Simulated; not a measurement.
# Fe2Ti2O6, PBE +U: a self-consistent calculation at fixed positions

Program: an electronic-structure code (development build), plane waves with its own PAW datasets. The cell matches entry 9006335 of the Crystallography Open Database, at 0.980 times its volume per atom.

## Input

Lengths are in Å, energies in eV and positions fractional. Keys for the starting density, mixing and convergence are left out.

```yaml
crystal:
  lattice:
    - [2.54462026, 1.46913633, 4.55620204]
    - [-2.54462026, 1.46913633, 4.55620204]
    - [0.0, -2.93827267, 4.55620204]
  atoms:
    - { symbol: Fe, position: [0.2871, 0.2871, 0.2871], spin: 4.0 }
    - { symbol: Fe, position: [0.7871, 0.7871, 0.7871], spin: -4.0 }
    - { symbol: Ti, position: [0.0, 0.0, 0.0], spin: 1.0 }
    - { symbol: Ti, position: [0.5, 0.5, 0.5], spin: -1.0 }
    - { symbol: O, position: [0.109, 0.3638, 0.7195] }
    - { symbol: O, position: [0.7195, 0.109, 0.3638] }
    - { symbol: O, position: [0.3638, 0.7195, 0.109] }
    - { symbol: O, position: [0.2195, 0.8638, 0.609] }
    - { symbol: O, position: [0.8638, 0.609, 0.2195] }
    - { symbol: O, position: [0.609, 0.2195, 0.8638] }
kpoints:
  mp_grid: { grid: [4, 4, 4], shift: [0.5, 0.5, 0.5] }
magnetization:
  spin_polarized: true
scf:
  occupations: { method: fermi_dirac, width: 0.1255 }
  lower_state_search: "off"
hamiltonian:
  pseudopotentials: { kind: paw }
  xc: pbe
  hubbard: { projectors: atomic, sites: [{ species: Fe, l: d, u_eff: 2.15 }] }
basis:
  ecutwfc: 420
```

## Result

- Free energy: -17370.0699 eV per cell, -1737.0070 eV per atom (its zero depends on the PAW datasets)
- Energy extrapolated to zero smearing: -17370.0580 eV per cell
- Valence electrons: 92
- k-points at the start of the run: 12
- Spin: collinear
- Total spin moment of the cell: about 0.0 μB

Electrons near each atom are the smooth valence density's integral over a sphere (radii in Å: Fe 1.40, Ti 1.40, O 0.95). The spheres may overlap, only waves up to 11 Å⁻¹ are summed, and the values aren't ionic charges. The spin moments are the program's own, from other spheres that don't overlap.

| Atom | Electrons | Spin moment, μB |
|---|---|---|
| Fe 1 | 15.58 | 3.32 |
| Fe 2 | 15.58 | -3.32 |
| Ti 3 | 12.03 | -0.03 |
| Ti 4 | 12.03 | 0.03 |
| O 5 | 5.77 | -0.01 |
| O 6 | 5.77 | -0.01 |
| O 7 | 5.77 | -0.01 |
| O 8 | 5.77 | 0.01 |
| O 9 | 5.77 | 0.01 |
| O 10 | 5.77 | 0.01 |

Long-wave Fourier components of the smooth valence density, as its integral over the cell times exp(-iG·r), in electrons:

| h k l | d, Å | Re | Im |
|---|---|---|---|
| 0 1 1 | 3.704 | -2.22 | 13.3 |
| 1 0 1 | 3.704 | -2.22 | 13.3 |
| 1 1 0 | 3.704 | -2.22 | 13.3 |
| 1 1 2 | 2.701 | 22.4 | -17.7 |
| 1 2 1 | 2.701 | 22.4 | -17.7 |
| 2 1 1 | 2.701 | 22.4 | -17.7 |
| 0 1 -1 | 2.545 | 21.8 | 0.00 |
| 1 0 -1 | 2.545 | 21.8 | 0.00 |
| 1 -1 0 | 2.545 | 21.8 | 0.00 |
| 2 2 2 | 2.278 | -7.95 | 4.20 |
| 0 2 1 | 2.222 | -15.8 | -6.04 |
| 1 0 2 | 2.222 | -15.8 | -6.04 |
| 2 0 1 | 2.222 | 15.8 | 6.04 |
| 0 1 2 | 2.222 | 15.8 | 6.04 |

This state isn't known to be the ground state.
